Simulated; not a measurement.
# Rb2Fe4S6, a composed functional +U: a self-consistent calculation at fixed positions

Program: an electronic-structure code (development build), plane waves with its own PAW datasets. The cell is a slab in vacuum. It was generated, and needn't be a real material.

## Input

Lengths are in Å, energies in eV and positions fractional. Keys for the starting density, mixing and convergence are left out.

```yaml
crystal:
  lattice:
    - [7.393612, 0.0, 0.0]
    - [-1.345455, -7.287791, 0.0]
    - [0.0, 0.0, 21.03537299]
  atoms:
    - { symbol: Rb, position: [0.31386, 0.662537, 0.47086691] }
    - { symbol: Rb, position: [0.632904, 0.308645, 0.58638385] }
    - { symbol: Fe, position: [0.836701, 0.845144, 0.53215792] }
    - { symbol: Fe, position: [0.159643, 0.152213, 0.40474934] }
    - { symbol: Fe, position: [0.142745, 0.130363, 0.52293267] }
    - { symbol: Fe, position: [0.856892, 0.860458, 0.40408126] }
    - { symbol: S, position: [0.881294, 0.11379, 0.46703211] }
    - { symbol: S, position: [0.091263, 0.830685, 0.59097541] }
    - { symbol: S, position: [0.841554, 0.613908, 0.46983745] }
    - { symbol: S, position: [0.169305, 0.379678, 0.59591874] }
    - { symbol: S, position: [0.591164, 0.812358, 0.59414878] }
    - { symbol: S, position: [0.393697, 0.173318, 0.47706881] }
kpoints:
  mp_grid: { grid: [3, 3, 1], shift: [0.0, 0.5, 0.0] }
magnetization:
  spin_polarized: false
scf:
  occupations: { method: fermi_dirac, width: 0.1042 }
  lower_state_search: "off"
hamiltonian:
  pseudopotentials: { kind: paw }
  xc: { exchange: pbe, correlation: lyp }
  hubbard:
    projectors: all-electron-ortho-atomic
    sites: [{ species: Fe, l: d, u_eff: 5.88 }]
efield:
  axis: 3
  dipole_correction: true
  amplitude: -0.135
basis:
  ecutwfc: 420
```

## Result

- Free energy: -29859.2424 eV per cell, -2488.2702 eV per atom (its zero depends on the PAW datasets)
- Energy extrapolated to zero smearing: -29859.1071 eV per cell
- Valence electrons: 118
- k-points at the start of the run: 5
- Spin: not polarised

Electrons near each atom are the smooth valence density's integral over a sphere (radii in Å: Rb 1.40, Fe 1.40, S 1.32). The spheres may overlap, only waves up to 11 Å⁻¹ are summed, and the values aren't ionic charges.

| Atom | Electrons |
|---|---|
| Rb 1 | 7.44 |
| Rb 2 | 7.44 |
| Fe 3 | 15.89 |
| Fe 4 | 15.25 |
| Fe 5 | 15.87 |
| Fe 6 | 15.31 |
| S 7 | 5.47 |
| S 8 | 5.08 |
| S 9 | 5.36 |
| S 10 | 5.05 |
| S 11 | 5.13 |
| S 12 | 5.47 |

Eigenvalues of the Hubbard occupation matrices (for one spin):

- Fe 3 3d: 0.25 0.41 0.75 0.97 0.97
- Fe 4 3d: 0.11 0.27 0.97 0.99 0.99
- Fe 5 3d: 0.17 0.33 0.91 0.95 0.98
- Fe 6 3d: 0.11 0.27 0.97 0.99 0.99

Long-wave Fourier components of the smooth valence density, as its integral over the cell times exp(-iG·r), in electrons:

| h k l | d, Å | Re | Im |
|---|---|---|---|
| 0 0 1 | 21.035 | -106 | -2.65 |
| 0 0 2 | 10.518 | 74.1 | 4.14 |
| 0 1 0 | 7.288 | 33.1 | 1.33 |
| 1 0 0 | 7.271 | 31.4 | -1.10 |
| 0 0 3 | 7.012 | -35.3 | -3.38 |
| 0 1 1 | 6.886 | -30.2 | -9.08 |
| 0 1 -1 | 6.886 | -29.3 | 6.52 |
| 1 0 1 | 6.872 | -29.9 | -7.10 |
| 1 0 -1 | 6.872 | -26.5 | 9.28 |
| 0 1 2 | 5.990 | 21.8 | 12.7 |
| 0 1 -2 | 5.990 | 20.4 | -10.4 |
| 1 0 2 | 5.981 | 23.0 | 11.3 |
| 1 0 -2 | 5.981 | 16.5 | -13.6 |
| 1 -1 0 | 5.689 | 53.8 | -1.38 |

This state isn't known to be the ground state.
